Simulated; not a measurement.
# Ca16O16, r2SCAN +U: a self-consistent calculation at fixed positions

Program: an electronic-structure code (development build), plane waves with its own PAW datasets. The cell is a crystal's, with a point defect. It was generated, and needn't be a real material.

## Input

Lengths are in Å, energies in eV and positions fractional. Keys for the starting density, mixing and convergence are left out.

```yaml
crystal:
  lattice:
    - [-4.79507944, 4.79507944, 4.79507944]
    - [4.79507944, -4.79507944, 4.79507944]
    - [4.79507944, 4.79507944, -4.79507944]
  atoms:
    - { symbol: Ca, position: [0.98779074, 0.98779074, 0.0] }
    - { symbol: Ca, position: [0.98779074, 0.25, 0.73779074] }
    - { symbol: Ca, position: [0.0, 0.5, 0.5] }
    - { symbol: Ca, position: [0.0, 0.75, 0.25] }
    - { symbol: Ca, position: [0.25, 0.98779074, 0.73779074] }
    - { symbol: Ca, position: [0.25, 0.25, 0.5] }
    - { symbol: Ca, position: [0.25, 0.51220926, 0.26220926] }
    - { symbol: Ca, position: [0.25, 0.75, 0.0] }
    - { symbol: Ca, position: [0.5, 0.0, 0.5] }
    - { symbol: Ca, position: [0.51220926, 0.25, 0.26220926] }
    - { symbol: Ca, position: [0.51220926, 0.51220926, 0.0] }
    - { symbol: Ca, position: [0.5, 0.75, 0.75] }
    - { symbol: Ca, position: [0.75, 0.0, 0.25] }
    - { symbol: Ca, position: [0.75, 0.25, 0.0] }
    - { symbol: Ca, position: [0.75, 0.5, 0.75] }
    - { symbol: Ca, position: [0.75, 0.75, 0.5] }
    - { symbol: O, position: [0.5, 0.5, 0.5] }
    - { symbol: O, position: [0.5, 0.75, 0.25] }
    - { symbol: O, position: [0.5, 0.0, 0.0] }
    - { symbol: O, position: [0.5, 0.25, 0.75] }
    - { symbol: O, position: [0.75, 0.5, 0.25] }
    - { symbol: O, position: [0.75, 0.75, 0.0] }
    - { symbol: O, position: [0.75, 0.0, 0.75] }
    - { symbol: O, position: [0.75, 0.25, 0.5] }
    - { symbol: O, position: [0.0, 0.5, 0.0] }
    - { symbol: O, position: [0.0, 0.75, 0.75] }
    - { symbol: O, position: [0.0, 0.0, 0.5] }
    - { symbol: O, position: [0.0, 0.25, 0.25] }
    - { symbol: O, position: [0.25, 0.5, 0.75] }
    - { symbol: O, position: [0.25, 0.75, 0.5] }
    - { symbol: O, position: [0.25, 0.0, 0.25] }
    - { symbol: O, position: [0.25, 0.25, 0.0], spin: 1.0 }
kpoints:
  mp_grid: { grid: [3, 3, 3], shift: [0.5, 0.5, 0.5] }
magnetization:
  spin_polarized: true
scf:
  occupations: { method: fermi_dirac, width: 0.042 }
hamiltonian:
  pseudopotentials: { kind: paw }
  xc: r2scan
  hubbard:
    projectors: all-electron-ortho-atomic
    sites: [{ species: O, l: p, u_eff: 8.57 }]
basis:
  ecutwfc: 500
total_charge: 1
```

## Result

- Free energy: -38284.5004 eV per cell, -1196.3906 eV per atom (its zero depends on the PAW datasets)
- Energy extrapolated to zero smearing: -38284.5004 eV per cell
- Valence electrons: 255
- k-points at the start of the run: 14 (the crystal's symmetry wasn't imposed)
- Spin: collinear

Electrons near each atom are the smooth valence density's integral over a sphere (radii in Å: Ca 1.40, O 0.95). The spheres may overlap, only waves up to 11 Å⁻¹ are summed, and the values aren't ionic charges. The spin moments are the program's own, from other spheres that don't overlap.

| Atom | Electrons | Spin moment, μB |
|---|---|---|
| Ca 1 | 8.56 | 0.01 |
| Ca 2 | 8.57 | 0.00 |
| Ca 3 | 8.57 | 0.00 |
| Ca 4 | 8.57 | 0.00 |
| Ca 5 | 8.57 | 0.00 |
| Ca 6 | 8.57 | 0.00 |
| Ca 7 | 8.57 | 0.00 |
| Ca 8 | 8.57 | 0.00 |
| Ca 9 | 8.57 | 0.00 |
| Ca 10 | 8.57 | 0.00 |
| Ca 11 | 8.56 | 0.01 |
| Ca 12 | 8.57 | 0.00 |
| Ca 13 | 8.57 | 0.00 |
| Ca 14 | 8.57 | 0.00 |
| Ca 15 | 8.57 | 0.00 |
| Ca 16 | 8.57 | 0.00 |
| O 17 | 5.81 | 0.00 |
| O 18 | 5.81 | 0.00 |
| O 19 | 5.81 | 0.00 |
| O 20 | 5.81 | 0.00 |
| O 21 | 5.81 | 0.00 |
| O 22 | 5.84 | 0.00 |
| O 23 | 5.81 | 0.00 |
| O 24 | 5.84 | 0.00 |
| O 25 | 5.81 | 0.00 |
| O 26 | 5.81 | 0.00 |
| O 27 | 5.81 | 0.00 |
| O 28 | 5.81 | 0.00 |
| O 29 | 5.81 | 0.00 |
| O 30 | 5.84 | 0.00 |
| O 31 | 5.81 | 0.00 |
| O 32 | 5.50 | 0.90 |

Long-wave Fourier components of the smooth valence density, as its integral over the cell times exp(-iG·r), in electrons:

| h k l | d, Å | Re | Im |
|---|---|---|---|
| 0 0 1 | 6.781 | -2.93 | 0.00 |
| 0 1 0 | 6.781 | 0.00 | 2.89 |
| 0 1 -1 | 6.781 | 0.00 | 2.89 |
| 1 0 0 | 6.781 | 0.00 | 2.89 |
| 1 0 -1 | 6.781 | 0.00 | 2.89 |
| 1 -1 0 | 6.781 | -2.93 | 0.00 |
| 1 1 -1 | 4.795 | 0.20 | 0.00 |
| 1 -1 1 | 4.795 | -0.36 | 0.00 |
| 1 -1 -1 | 4.795 | -0.36 | 0.00 |
| 0 2 -1 | 3.915 | 2.21 | 0.00 |
| 1 1 0 | 3.915 | 2.21 | 0.00 |
| 1 1 -2 | 3.915 | 2.21 | 0.00 |
| 2 0 -1 | 3.915 | 2.21 | 0.00 |
| 0 1 1 | 3.915 | 0.00 | 2.29 |

This state isn't known to be the ground state.
